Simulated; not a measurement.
# Tb2O4Cl2H4, PBE: a self-consistent calculation at fixed positions

Program: an electronic-structure code (development build), plane waves with its own PAW datasets. The cell is a crystal's, with a point defect. It was generated, and needn't be a real material.

## Input

Lengths are in Å, energies in eV and positions fractional. Keys for the starting density, mixing and convergence are left out.

```yaml
crystal:
  lattice:
    - [6.041263, 0.043872, -0.016593]
    - [0.02645, 3.593227, -0.004184]
    - [-2.283292, -0.023505, 6.05527]
  atoms:
    - { symbol: Tb, position: [0.302648, 0.256417, 0.126689] }
    - { symbol: Tb, position: [0.704226, 0.758465, 0.887573] }
    - { symbol: O, position: [0.249873, 0.755622, 0.439822] }
    - { symbol: Cl, position: [0.754778, 0.258778, 0.568457] }
    - { symbol: O, position: [0.100891, 0.748786, 0.914443] }
    - { symbol: O, position: [0.888081, 0.244019, 0.088463] }
    - { symbol: H, position: [0.128773, 0.766338, 0.794586] }
    - { symbol: H, position: [0.87918, 0.227172, 0.228264] }
    - { symbol: Cl, position: [0.555905, 0.768883, 0.16672] }
    - { symbol: O, position: [0.432905, 0.260261, 0.833108] }
    - { symbol: H, position: [0.692419, 0.751879, 0.307857] }
    - { symbol: H, position: [0.311572, 0.236196, 0.691927] }
kpoints:
  mp_grid: { grid: [3, 5, 3], shift: [0.0, 0.5, 0.0] }
magnetization:
  spin_polarized: false
scf:
  occupations: { method: fermi_dirac }
  lower_state_search: "off"
hamiltonian:
  pseudopotentials: { kind: paw }
  xc: pbe
basis:
  ecutwfc: 420
```

## Result

- Free energy: -24370.1798 eV per cell, -2030.8483 eV per atom (its zero depends on the PAW datasets)
- Energy extrapolated to zero smearing: -24369.4331 eV per cell
- Valence electrons: 80
- k-points at the start of the run: 23
- Spin: not polarised

Electrons near each atom are the smooth valence density's integral over a sphere (radii in Å: Tb 1.40, O 0.95, Cl 1.28, H 0.66). The spheres may overlap, only waves up to 11 Å⁻¹ are summed, and the values aren't ionic charges.

| Atom | Electrons |
|---|---|
| Tb 1 | 17.23 |
| Tb 2 | 17.15 |
| O 3 | 5.36 |
| Cl 4 | 6.28 |
| O 5 | 6.02 |
| O 6 | 5.95 |
| H 7 | 1.41 |
| H 8 | 1.17 |
| Cl 9 | 7.20 |
| O 10 | 5.91 |
| H 11 | 1.27 |
| H 12 | 1.08 |

Long-wave Fourier components of the smooth valence density, as its integral over the cell times exp(-iG·r), in electrons:

| h k l | d, Å | Re | Im |
|---|---|---|---|
| 0 0 1 | 6.049 | 28.2 | -0.97 |
| 1 0 0 | 5.646 | -10.7 | 0.25 |
| 1 0 -1 | 5.138 | 10.8 | 0.26 |
| 0 1 0 | 3.593 | 0.64 | -0.06 |
| 1 0 1 | 3.547 | -15.7 | 1.70 |
| 1 0 -2 | 3.177 | 15.8 | 1.43 |
| 0 1 -1 | 3.092 | 11.0 | -0.42 |
| 0 1 1 | 3.086 | -10.2 | -0.70 |
| 1 1 0 | 3.049 | -12.0 | 2.52 |
| 0 0 2 | 3.025 | 5.69 | 1.17 |
| 1 -1 0 | 3.014 | 11.9 | -0.40 |
| 2 0 -1 | 2.999 | -10.8 | -0.45 |
| 1 1 -1 | 2.963 | -13.4 | 2.26 |
| 1 -1 -1 | 2.926 | 13.1 | -0.11 |

This state isn't known to be the ground state.
